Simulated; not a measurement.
# Pd2Zn4, a composed functional: a self-consistent calculation at fixed positions

Program: an electronic-structure code (development build), plane waves with its own PAW datasets. The cell is a known structure type with other elements put in, at an estimated volume. It was generated, and needn't be a real material.

## Input

Lengths are in Å, energies in eV and positions fractional. Keys for the starting density, mixing and convergence are left out.

```yaml
crystal:
  lattice:
    - [0.0, 0.0, 4.617154]
    - [2.992905, -2.992905, 2.308577]
    - [2.992905, 2.992905, -2.308577]
  atoms:
    - { symbol: Pd, position: [0.25, 0.0, 0.0] }
    - { symbol: Pd, position: [0.75, 0.0, 0.0] }
    - { symbol: Zn, position: [0.66, 0.5, 0.82] }
    - { symbol: Zn, position: [0.16, 0.18, 0.5] }
    - { symbol: Zn, position: [0.34, 0.5, 0.18] }
    - { symbol: Zn, position: [0.84, 0.82, 0.5] }
kpoints:
  mp_grid: { grid: [5, 4, 4], shift: [0.5, 0.0, 0.0] }
magnetization:
  spin_polarized: false
scf:
  occupations: { method: fermi_dirac }
  lower_state_search: "off"
hamiltonian:
  pseudopotentials: { kind: paw }
  xc: { exchange: r2scan, correlation: pbe }
basis:
  ecutwfc: 500
```

## Result

- Free energy: -27270.6986 eV per cell, -4545.1164 eV per atom (its zero depends on the PAW datasets)
- Energy extrapolated to zero smearing: -27270.6667 eV per cell
- Valence electrons: 84
- k-points at the start of the run: 27
- Spin: not polarised

Electrons near each atom are the smooth valence density's integral over a sphere (radii in Å: Pd 1.40, Zn 1.40). The spheres may overlap, only waves up to 11 Å⁻¹ are summed, and the values aren't ionic charges.

| Atom | Electrons |
|---|---|
| Pd 1 | 18.13 |
| Pd 2 | 18.13 |
| Zn 3 | 11.48 |
| Zn 4 | 11.48 |
| Zn 5 | 11.48 |
| Zn 6 | 11.48 |

Long-wave Fourier components of the smooth valence density, as its integral over the cell times exp(-iG·r), in electrons:

| h k l | d, Å | Re | Im |
|---|---|---|---|
| 0 0 1 | 4.233 | 17.4 | 0.00 |
| 0 1 0 | 4.233 | 17.4 | 0.00 |
| 0 1 1 | 2.993 | 8.97 | 0.00 |
| 0 1 -1 | 2.993 | 8.98 | 0.00 |
| 1 0 1 | 2.316 | -21.8 | 0.00 |
| 1 1 1 | 2.316 | 21.8 | 0.00 |
| 1 2 0 | 2.316 | -21.8 | 0.00 |
| 1 2 -1 | 2.316 | 21.8 | 0.00 |
| 1 -1 0 | 2.316 | 21.8 | 0.00 |
| 1 0 -2 | 2.316 | 21.8 | 0.00 |
| 1 1 -2 | 2.316 | -21.8 | 0.00 |
| 1 -1 -1 | 2.316 | -21.8 | 0.00 |
| 2 1 -1 | 2.309 | 10.5 | 0.00 |
| 0 0 2 | 2.116 | 20.8 | 0.00 |

This state isn't known to be the ground state.
